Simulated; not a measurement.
# Cl8ScLi6, PBE: a self-consistent calculation at fixed positions

Program: an electronic-structure code (development build), plane waves with its own PAW datasets. The cell is a known structure type with other elements put in, at an estimated volume. It was generated, and needn't be a real material.

## Input

Lengths are in Å, energies in eV and positions fractional. Keys for the starting density, mixing and convergence are left out.

```yaml
crystal:
  lattice:
    - [0.0, 5.139874, 5.139874]
    - [5.139874, 0.0, 5.139874]
    - [5.139874, 5.139874, 0.0]
  atoms:
    - { symbol: Cl, position: [0.25, 0.25, 0.25] }
    - { symbol: Cl, position: [0.75, 0.75, 0.75] }
    - { symbol: Sc, position: [0.0, 0.0, 0.0] }
    - { symbol: Li, position: [0.5, 0.0, 0.0] }
    - { symbol: Li, position: [0.5, 0.0, 0.5] }
    - { symbol: Li, position: [0.0, 0.5, 0.5] }
    - { symbol: Li, position: [0.0, 0.5, 0.0] }
    - { symbol: Li, position: [0.5, 0.5, 0.0] }
    - { symbol: Li, position: [0.0, 0.0, 0.5] }
    - { symbol: Cl, position: [0.755, 0.245, 0.245] }
    - { symbol: Cl, position: [0.245, 0.755, 0.245] }
    - { symbol: Cl, position: [0.245, 0.755, 0.755] }
    - { symbol: Cl, position: [0.755, 0.245, 0.755] }
    - { symbol: Cl, position: [0.245, 0.245, 0.755] }
    - { symbol: Cl, position: [0.755, 0.755, 0.245] }
kpoints:
  mp_grid: { grid: [3, 3, 3], shift: [0.0, 0.0, 0.0] }
magnetization:
  spin_polarized: false
scf:
  occupations: { method: fermi_dirac }
  lower_state_search: "off"
hamiltonian:
  pseudopotentials: { kind: paw }
  xc: pbe
basis:
  ecutwfc: 420
```

## Result

- Free energy: -12026.7398 eV per cell, -801.7827 eV per atom (its zero depends on the PAW datasets)
- Energy extrapolated to zero smearing: -12026.6243 eV per cell
- Valence electrons: 85
- k-points at the start of the run: 4
- Spin: not polarised

Electrons near each atom are the smooth valence density's integral over a sphere (radii in Å: Cl 1.28, Sc 1.40, Li 1.40). The spheres may overlap, only waves up to 11 Å⁻¹ are summed, and the values aren't ionic charges.

| Atom | Electrons |
|---|---|
| Cl 1 | 6.27 |
| Cl 2 | 6.27 |
| Sc 3 | 9.79 |
| Li 4 | 2.64 |
| Li 5 | 2.64 |
| Li 6 | 2.64 |
| Li 7 | 2.64 |
| Li 8 | 2.64 |
| Li 9 | 2.64 |
| Cl 10 | 6.29 |
| Cl 11 | 6.29 |
| Cl 12 | 6.29 |
| Cl 13 | 6.29 |
| Cl 14 | 6.29 |
| Cl 15 | 6.29 |

Long-wave Fourier components of the smooth valence density, as its integral over the cell times exp(-iG·r), in electrons:

| h k l | d, Å | Re | Im |
|---|---|---|---|
| 0 0 1 | 5.935 | 10.3 | 0.00 |
| 0 1 0 | 5.935 | 10.3 | 0.00 |
| 1 0 0 | 5.935 | 10.3 | 0.00 |
| 1 1 1 | 5.935 | 10.3 | 0.00 |
| 0 1 1 | 5.140 | 4.16 | 0.00 |
| 1 0 1 | 5.140 | 4.16 | 0.00 |
| 1 1 0 | 5.140 | 4.16 | 0.00 |
| 0 1 -1 | 3.634 | 3.45 | 0.00 |
| 1 0 -1 | 3.634 | 3.45 | 0.00 |
| 1 1 2 | 3.634 | 3.45 | 0.00 |
| 1 2 1 | 3.634 | 3.45 | 0.00 |
| 1 -1 0 | 3.634 | 3.45 | 0.00 |
| 2 1 1 | 3.634 | 3.45 | 0.00 |
| 0 1 2 | 3.099 | 6.30 | 0.00 |

This state isn't known to be the ground state.
